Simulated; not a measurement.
# O8In3, r2SCAN: a self-consistent calculation at fixed positions

Program: an electronic-structure code (development build), plane waves with its own PAW datasets. The cell is a crystal's, with a point defect. It was generated, and needn't be a real material.

## Input

Lengths are in Å, energies in eV and positions fractional. Keys for the starting density, mixing and convergence are left out.

```yaml
crystal:
  lattice:
    - [10.273434, -0.04153, -0.011592]
    - [-0.007034, 6.817861, -0.036447]
    - [-0.131018, -0.026688, 5.051353]
  atoms:
    - { symbol: O, position: [0.143165, 0.75673, 0.281399] }
    - { symbol: O, position: [0.85521, 0.247848, 0.69744] }
    - { symbol: O, position: [0.093629, 0.998278, 0.778562] }
    - { symbol: O, position: [0.893039, 0.985191, 0.186822] }
    - { symbol: In, position: [0.009762, 0.290803, 0.005832] }
    - { symbol: In, position: [0.231949, 0.979938, 0.539598] }
    - { symbol: In, position: [0.761772, 0.002107, 0.455201] }
    - { symbol: O, position: [0.14765, 0.251052, 0.273966] }
    - { symbol: O, position: [0.85751, 0.740402, 0.717144] }
    - { symbol: O, position: [0.385357, 0.001834, 0.201336] }
    - { symbol: O, position: [0.603483, 0.004391, 0.78401] }
kpoints:
  mp_grid: { grid: [2, 3, 4], shift: [0.5, 0.5, 0.0] }
magnetization:
  spin_polarized: false
scf:
  occupations: { method: fermi_dirac, width: 0.0212 }
  lower_state_search: "off"
hamiltonian:
  pseudopotentials: { kind: paw }
  xc: r2scan
basis:
  ecutwfc: 500
```

## Result

- Free energy: -21352.8237 eV per cell, -1941.1658 eV per atom (its zero depends on the PAW datasets)
- Energy extrapolated to zero smearing: -21352.7879 eV per cell
- Valence electrons: 87
- k-points at the start of the run: 12
- Spin: not polarised

Electrons near each atom are the smooth valence density's integral over a sphere (radii in Å: O 0.95, In 1.40). The spheres may overlap, only waves up to 11 Å⁻¹ are summed, and the values aren't ionic charges.

| Atom | Electrons |
|---|---|
| O 1 | 5.25 |
| O 2 | 5.40 |
| O 3 | 5.48 |
| O 4 | 5.42 |
| In 5 | 11.27 |
| In 6 | 11.46 |
| In 7 | 11.34 |
| O 8 | 5.47 |
| O 9 | 5.17 |
| O 10 | 5.21 |
| O 11 | 5.22 |

Long-wave Fourier components of the smooth valence density, as its integral over the cell times exp(-iG·r), in electrons:

| h k l | d, Å | Re | Im |
|---|---|---|---|
| 1 0 0 | 10.270 | 29.2 | -0.71 |
| 0 1 0 | 6.817 | 42.3 | -9.20 |
| 1 -1 0 | 5.694 | -0.70 | 9.23 |
| 1 1 0 | 5.666 | 0.37 | -9.25 |
| 2 0 0 | 5.135 | -9.60 | -1.59 |
| 0 0 1 | 5.051 | -8.22 | -0.50 |
| 1 0 -1 | 4.582 | 17.4 | -0.74 |
| 1 0 1 | 4.485 | -6.97 | -1.09 |
| 2 -1 0 | 4.112 | -13.7 | 8.73 |
| 2 1 0 | 4.091 | -16.1 | -9.65 |
| 0 1 -1 | 4.080 | -13.9 | -9.06 |
| 0 1 1 | 4.038 | -14.5 | -9.28 |
| 1 1 -1 | 3.816 | -9.95 | -8.65 |
| 1 -1 -1 | 3.790 | -5.38 | 9.46 |

This state isn't known to be the ground state.
